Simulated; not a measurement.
# Se6Ga4, r2SCAN: a self-consistent calculation at fixed positions

Program: an electronic-structure code (development build), plane waves with its own PAW datasets. The cell matches entry 2020137 of the Crystallography Open Database, at 1.007 times its volume per atom.

## Input

Lengths are in Å, energies in eV and positions fractional. Keys for the starting density, mixing and convergence are left out.

```yaml
crystal:
  lattice:
    - [-6.676103, 0.0, 0.0]
    - [2.076318, -6.345015, 0.0]
    - [3.338052, 0.0, 5.839084]
  atoms:
    - { symbol: Se, position: [0.8983, 0.8927, 0.5144] }
    - { symbol: Se, position: [0.3839, 0.3927, 0.4856] }
    - { symbol: Se, position: [0.586, 0.8884, 0.8364] }
    - { symbol: Se, position: [0.7496, 0.3884, 0.1636] }
    - { symbol: Ga, position: [0.2733, 0.0033, 0.4864] }
    - { symbol: Ga, position: [0.7869, 0.5033, 0.5136] }
    - { symbol: Ga, position: [0.5798, 0.0, 0.1596] }
    - { symbol: Ga, position: [0.4202, 0.5, 0.8404] }
    - { symbol: Se, position: [0.2105, 0.8632, 0.1586] }
    - { symbol: Se, position: [0.0519, 0.3632, 0.8414] }
kpoints:
  mp_grid: { grid: [3, 3, 3], shift: [0.0, 0.0, 0.0] }
magnetization:
  spin_polarized: false
scf:
  occupations: { method: cold, width: 0.2264 }
  lower_state_search: "off"
hamiltonian:
  pseudopotentials: { kind: paw }
  xc: r2scan
basis:
  ecutwfc: 500
```

## Result

- Free energy: -48036.8093 eV per cell, -4803.6809 eV per atom (its zero depends on the PAW datasets)
- Energy extrapolated to zero smearing: -48036.8093 eV per cell
- Valence electrons: 148
- k-points at the start of the run: 10
- Spin: not polarised

Electrons near each atom are the smooth valence density's integral over a sphere (radii in Å: Se 1.40, Ga 1.40). The spheres may overlap, only waves up to 11 Å⁻¹ are summed, and the values aren't ionic charges.

| Atom | Electrons |
|---|---|
| Se 1 | 15.11 |
| Se 2 | 15.11 |
| Se 3 | 15.10 |
| Se 4 | 15.10 |
| Ga 5 | 12.14 |
| Ga 6 | 12.14 |
| Ga 7 | 12.12 |
| Ga 8 | 12.12 |
| Se 9 | 15.08 |
| Se 10 | 15.08 |

Long-wave Fourier components of the smooth valence density, as its integral over the cell times exp(-iG·r), in electrons:

| h k l | d, Å | Re | Im |
|---|---|---|---|
| 0 0 1 | 5.839 | -8.57 | 0.00 |
| 1 0 0 | 5.575 | -13.3 | 1.84 |
| 1 0 -1 | 5.575 | -13.3 | 1.84 |
| 1 -1 0 | 4.905 | -2.63 | -6.80 |
| 1 -1 -1 | 4.905 | 2.63 | 6.80 |
| 0 1 1 | 4.297 | 0.77 | -14.9 |
| 0 1 -1 | 4.297 | -0.77 | 14.9 |
| 1 1 0 | 3.715 | -2.72 | -8.98 |
| 1 1 -1 | 3.715 | 2.72 | 8.98 |
| 1 0 1 | 3.318 | -4.76 | 2.22 |
| 1 0 -2 | 3.318 | -4.76 | 2.22 |
| 2 0 -1 | 3.172 | 18.0 | -71.1 |
| 0 2 0 | 3.172 | 42.7 | 65.9 |
| 1 -1 1 | 3.159 | -63.7 | 43.1 |

This state isn't known to be the ground state.
